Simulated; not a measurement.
# Si2Au2Y, PBE0: a self-consistent calculation at fixed positions

Program: an electronic-structure code (development build), plane waves with its own PAW datasets. The cell is a known structure type with other elements put in, then strained and with its atoms displaced. It was generated, and needn't be a real material.

## Input

Lengths are in Å, energies in eV and positions fractional. Keys for the starting density, mixing and convergence are left out.

```yaml
crystal:
  lattice:
    - [-0.021569, 4.223823, 0.053914]
    - [4.002628, -0.021569, -0.01343]
    - [2.006727, 2.036101, -5.097412]
  atoms:
    - { symbol: Si, position: [0.34684, 0.333546, 0.256054] }
    - { symbol: Si, position: [0.61884, 0.652258, 0.733361] }
    - { symbol: Au, position: [0.772717, 0.266192, 0.475164] }
    - { symbol: Au, position: [0.224559, 0.721582, 0.504712] }
    - { symbol: "Y", position: [0.013616, 0.982185, 0.98141] }
kpoints:
  mp_grid: { grid: [3, 3, 2], shift: [0, 0, 0] }
magnetization:
  spin_polarized: false
scf:
  occupations: { method: gaussian, width: 0.046 }
hamiltonian:
  pseudopotentials: { kind: paw }
  xc: pbe0
basis:
  ecutwfc: 420
```

## Result

The hybrid ran on the mesh above. Its free energy and density were then corrected to a 5×5×4 mesh, by adding the change that a PBE run showed between the two meshes.

- Free energy: -31424.1903 eV per cell, -6284.8381 eV per atom (its zero depends on the PAW datasets)
- Valence electrons: 57
- k-points at the start of the run: 10
- Spin: not polarised

Electrons near each atom are the smooth valence density's integral over a sphere (radii in Å: Si 1.40, Au 1.40, Y 1.40). The spheres may overlap, only waves up to 11 Å⁻¹ are summed, and the values aren't ionic charges.

| Atom | Electrons |
|---|---|
| Si 1 | 3.93 |
| Si 2 | 3.83 |
| Au 3 | 18.38 |
| Au 4 | 18.38 |
| Y 5 | 8.81 |

Long-wave Fourier components of the smooth valence density, as its integral over the cell times exp(-iG·r), in electrons:

| h k l | d, Å | Re | Im |
|---|---|---|---|
| 0 0 1 | 5.116 | -23.8 | -1.06 |
| 1 0 0 | 3.939 | 8.54 | -0.84 |
| 1 0 1 | 3.869 | 2.44 | -0.29 |
| 0 1 1 | 3.735 | 4.78 | 1.40 |
| 0 1 0 | 3.720 | 0.71 | 0.50 |
| 1 -1 0 | 2.920 | -16.0 | -0.16 |
| 1 1 1 | 2.890 | -15.4 | -1.38 |
| 1 0 -1 | 2.687 | 0.50 | -0.55 |
| 1 0 2 | 2.621 | 4.57 | 0.71 |
| 0 1 2 | 2.604 | 5.80 | 1.71 |
| 0 1 -1 | 2.588 | 10.0 | -0.12 |
| 1 -1 -1 | 2.561 | 23.8 | -3.15 |
| 0 0 2 | 2.558 | 22.3 | 3.38 |
| 1 1 0 | 2.530 | 22.6 | 0.92 |

This state isn't known to be the ground state.
